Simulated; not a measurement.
# OH, r2SCAN: a self-consistent calculation at fixed positions

Program: an electronic-structure code (development build), plane waves with its own PAW datasets. The cell is a known structure type with other elements put in, at an estimated volume. It was generated, and needn't be a real material.

## Input

Lengths are in Å, energies in eV and positions fractional. Keys for the starting density, mixing and convergence are left out.

```yaml
crystal:
  lattice:
    - [0.0, 1.848312, 1.848312]
    - [1.848312, 0.0, 1.848312]
    - [1.848312, 1.848312, 0.0]
  atoms:
    - { symbol: O, position: [0.5, 0.5, 0.5] }
    - { symbol: H, position: [0.0, 0.0, 0.0] }
kpoints:
  mp_grid: { grid: [8, 8, 8], shift: [0.0, 0.0, 0.0] }
magnetization:
  spin_polarized: false
scf:
  occupations: { method: fermi_dirac }
  lower_state_search: "off"
hamiltonian:
  pseudopotentials: { kind: paw }
  xc: r2scan
basis:
  ecutwfc: 500
```

## Result

- Free energy: -579.1784 eV per cell, -289.5892 eV per atom (its zero depends on the PAW datasets)
- Energy extrapolated to zero smearing: -579.1484 eV per cell
- Valence electrons: 7
- k-points at the start of the run: 29
- Spin: not polarised

Electrons near each atom are the smooth valence density's integral over a sphere (radii in Å: O 0.95, H 0.66). The spheres may overlap, only waves up to 11 Å⁻¹ are summed, and the values aren't ionic charges.

| Atom | Electrons |
|---|---|
| O 1 | 5.29 |
| H 2 | 0.34 |

Long-wave Fourier components of the smooth valence density, as its integral over the cell times exp(-iG·r), in electrons:

| h k l | d, Å | Re | Im |
|---|---|---|---|
| 0 1 0 | 2.134 | -2.90 | 0.00 |
| 1 0 0 | 2.134 | -2.90 | 0.00 |
| 1 1 1 | 2.134 | -2.90 | 0.00 |
| 0 0 1 | 2.134 | -2.90 | 0.00 |
| 0 1 1 | 1.848 | 2.75 | 0.00 |
| 1 0 1 | 1.848 | 2.75 | 0.00 |
| 1 1 0 | 1.848 | 2.75 | 0.00 |
| 1 1 2 | 1.307 | 1.32 | 0.00 |
| 1 2 1 | 1.307 | 1.32 | 0.00 |
| 1 -1 0 | 1.307 | 1.32 | 0.00 |
| 2 1 1 | 1.307 | 1.32 | 0.00 |
| 0 1 -1 | 1.307 | 1.32 | 0.00 |
| 1 0 -1 | 1.307 | 1.32 | 0.00 |
| 0 2 1 | 1.115 | -0.72 | 0.00 |

This state isn't known to be the ground state.
